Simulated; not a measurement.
# Ni2LaSi2, a composed functional: a self-consistent calculation at fixed positions

Program: an electronic-structure code (development build), plane waves with its own PAW datasets. The cell is disordered. It was generated, and needn't be a real material.

## Input

Lengths are in Å, energies in eV and positions fractional. Keys for the starting density, mixing and convergence are left out.

```yaml
crystal:
  lattice:
    - [4.693217, -0.178291, -1.437259]
    - [0.296317, 4.93766, 0.823914]
    - [-0.114576, 0.708908, 4.041875]
  atoms:
    - { symbol: Ni, position: [0.043326, 0.161694, 0.427277] }
    - { symbol: Ni, position: [0.540071, 0.400898, 0.440443] }
    - { symbol: La, position: [0.70223, 0.797817, 0.843929] }
    - { symbol: Si, position: [0.153904, 0.596182, 0.535578] }
    - { symbol: Si, position: [0.359721, 0.121069, 0.068283] }
kpoints:
  mp_grid: { grid: [4, 4, 5], shift: [0.5, 0.5, 0.0] }
magnetization:
  spin_polarized: false
scf:
  occupations: { method: fermi_dirac }
  lower_state_search: "off"
hamiltonian:
  pseudopotentials: { kind: paw }
  xc: { exchange: r2scan, correlation: pbe }
basis:
  ecutwfc: 500
```

## Result

- Free energy: -19231.7949 eV per cell, -3846.3590 eV per atom (its zero depends on the PAW datasets)
- Energy extrapolated to zero smearing: -19231.7418 eV per cell
- Valence electrons: 55
- k-points at the start of the run: 40
- Spin: not polarised

Electrons near each atom are the smooth valence density's integral over a sphere (radii in Å: Ni 1.38, La 1.40, Si 1.40). The spheres may overlap, only waves up to 11 Å⁻¹ are summed, and the values aren't ionic charges.

| Atom | Electrons |
|---|---|
| Ni 1 | 17.56 |
| Ni 2 | 17.65 |
| La 3 | 8.32 |
| Si 4 | 3.42 |
| Si 5 | 3.34 |

Long-wave Fourier components of the smooth valence density, as its integral over the cell times exp(-iG·r), in electrons:

| h k l | d, Å | Re | Im |
|---|---|---|---|
| 0 1 0 | 4.715 | -2.72 | -16.4 |
| 1 0 0 | 4.634 | -2.34 | 2.49 |
| 0 0 1 | 3.657 | -24.3 | -7.86 |
| 0 1 1 | 3.527 | -6.00 | 21.4 |
| 1 0 -1 | 3.485 | 2.52 | 4.61 |
| 1 1 0 | 3.461 | 11.1 | -7.33 |
| 1 -1 -1 | 3.228 | -12.0 | 6.42 |
| 1 -1 0 | 3.168 | 21.8 | 0.45 |
| 1 1 1 | 2.516 | -19.5 | -1.81 |
| 1 1 -1 | 2.511 | -12.1 | 13.6 |
| 0 1 -1 | 2.507 | 14.4 | 15.7 |
| 1 0 1 | 2.497 | -3.10 | 0.32 |
| 0 2 1 | 2.384 | -1.80 | -0.85 |
| 0 2 0 | 2.358 | -3.26 | 1.30 |

This state isn't known to be the ground state.
